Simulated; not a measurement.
# Ba4Sb4Zn2, PBEsol: a self-consistent calculation at fixed positions

Program: an electronic-structure code (development build), plane waves with its own PAW datasets. The cell is a slab in vacuum. It was generated, and needn't be a real material.

## Input

Lengths are in Å, energies in eV and positions fractional. Keys for the starting density, mixing and convergence are left out.

```yaml
crystal:
  lattice:
    - [8.673785, 0.0, 0.0]
    - [-2.883942, 6.449904, 0.0]
    - [0.0, 0.0, 17.137141]
  atoms:
    - { symbol: Ba, position: [0.330601, 0.197745, 0.369116] }
    - { symbol: Ba, position: [0.950566, 0.447308, 0.314125] }
    - { symbol: Ba, position: [0.518697, 0.764014, 0.209725] }
    - { symbol: Ba, position: [0.203556, 0.117263, 0.062253] }
    - { symbol: Sb, position: [0.897886, 0.946897, 0.249727] }
    - { symbol: Sb, position: [0.757993, 0.855312, 0.026385] }
    - { symbol: Sb, position: [0.144844, 0.574568, 0.127208] }
    - { symbol: Sb, position: [0.576609, 0.251062, 0.16552] }
    - { symbol: Zn, position: [0.841438, 0.694454, 0.12478] }
    - { symbol: Zn, position: [0.902152, 0.234421, 0.151787] }
kpoints:
  mp_grid: { grid: [3, 3, 1], shift: [0.5, 0.0, 0.0] }
magnetization:
  spin_polarized: false
scf:
  occupations: { method: fermi_dirac }
  lower_state_search: "off"
hamiltonian:
  pseudopotentials: { kind: paw }
  xc: pbesol
basis:
  ecutwfc: 420
```

## Result

- Free energy: -55645.8859 eV per cell, -5564.5886 eV per atom (its zero depends on the PAW datasets)
- Energy extrapolated to zero smearing: -55645.7833 eV per cell
- Valence electrons: 124
- k-points at the start of the run: 5
- Spin: not polarised

Electrons near each atom are the smooth valence density's integral over a sphere (radii in Å: Ba 1.40, Sb 1.40, Zn 1.40). The spheres may overlap, only waves up to 11 Å⁻¹ are summed, and the values aren't ionic charges.

| Atom | Electrons |
|---|---|
| Ba 1 | 7.27 |
| Ba 2 | 7.33 |
| Ba 3 | 7.41 |
| Ba 4 | 7.32 |
| Sb 5 | 13.19 |
| Sb 6 | 13.14 |
| Sb 7 | 13.16 |
| Sb 8 | 13.06 |
| Zn 9 | 11.34 |
| Zn 10 | 11.28 |

Long-wave Fourier components of the smooth valence density, as its integral over the cell times exp(-iG·r), in electrons:

| h k l | d, Å | Re | Im |
|---|---|---|---|
| 0 0 1 | 17.137 | 48.8 | -87.3 |
| 0 0 2 | 8.569 | -19.9 | -48.6 |
| 1 0 0 | 7.918 | 21.4 | 22.2 |
| 1 0 1 | 7.188 | 24.8 | 0.88 |
| 1 0 -1 | 7.188 | -5.31 | 32.1 |
| 1 -1 0 | 6.455 | 10.7 | 4.94 |
| 0 1 0 | 6.450 | 7.63 | 0.20 |
| 1 -1 1 | 6.040 | 8.70 | 6.22 |
| 1 -1 -1 | 6.040 | 3.41 | 6.93 |
| 0 1 1 | 6.037 | -0.85 | 9.78 |
| 0 1 -1 | 6.037 | 8.50 | 13.0 |
| 1 0 2 | 5.815 | 10.1 | -15.3 |
| 1 0 -2 | 5.815 | -18.0 | 2.15 |
| 0 0 3 | 5.712 | -18.9 | -15.8 |

This state isn't known to be the ground state.
